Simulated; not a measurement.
# Ge2Ga, PBE with spin-orbit coupling: a self-consistent calculation at fixed positions

Program: an electronic-structure code (development build), plane waves with its own PAW datasets. The cell is a known structure type with other elements put in, at an estimated volume. It was generated, and needn't be a real material.

## Input

Lengths are in Å, energies in eV and positions fractional. Keys for the starting density, mixing and convergence are left out.

```yaml
crystal:
  lattice:
    - [3.692261, 0.0, 0.0]
    - [-1.846131, 3.197597, 0.0]
    - [0.0, 0.0, 3.988432]
  atoms:
    - { symbol: Ge, position: [0.3333, 0.6667, 0.5] }
    - { symbol: Ge, position: [0.6666, 0.3333, 0.5] }
    - { symbol: Ga, position: [0.0, 0.0, 0.0] }
kpoints:
  mp_grid: { grid: [6, 6, 5], shift: [0.0, 0.0, 0.5] }
magnetization:
  noncollinear: true
  spin_orbit: true
scf:
  occupations: { method: methfessel_paxton, width: 0.2699 }
hamiltonian:
  pseudopotentials: { kind: paw_fr }
  xc: pbe
basis:
  ecutwfc: 420
```

## Result

- Free energy: -12369.7107 eV per cell, -4123.2369 eV per atom (its zero depends on the PAW datasets)
- Energy extrapolated to zero smearing: -12369.7084 eV per cell
- Valence electrons: 41
- k-points at the start of the run: 39
- Spin: spinor wavefunctions, with every site's spin moment under 0.01 μB

Electrons near each atom are the smooth valence density's integral over a sphere (radii in Å: Ge 1.40, Ga 1.40). The spheres may overlap, only waves up to 11 Å⁻¹ are summed, and the values aren't ionic charges.

| Atom | Electrons |
|---|---|
| Ge 1 | 13.89 |
| Ge 2 | 13.89 |
| Ga 3 | 11.96 |

Long-wave Fourier components of the smooth valence density, as its integral over the cell times exp(-iG·r), in electrons:

| h k l | d, Å | Re | Im |
|---|---|---|---|
| 0 0 1 | 3.988 | -11.8 | 0.00 |
| 0 1 0 | 3.198 | -0.66 | 0.00 |
| 1 -1 0 | 3.198 | -0.66 | 0.00 |
| 1 0 0 | 3.198 | -0.66 | 0.00 |
| 0 1 1 | 2.495 | 16.8 | 0.00 |
| 0 1 -1 | 2.495 | 16.8 | 0.00 |
| 1 0 1 | 2.495 | 16.8 | 0.00 |
| 1 0 -1 | 2.495 | 16.8 | 0.00 |
| 1 -1 1 | 2.495 | 16.8 | 0.00 |
| 1 -1 -1 | 2.495 | 16.8 | 0.00 |
| 0 0 2 | 1.994 | 21.5 | 0.00 |
| 1 1 0 | 1.846 | 20.0 | 0.00 |
| 1 -2 0 | 1.846 | 20.0 | 0.00 |
| 2 -1 0 | 1.846 | 20.0 | 0.01 |

This state isn't known to be the ground state.
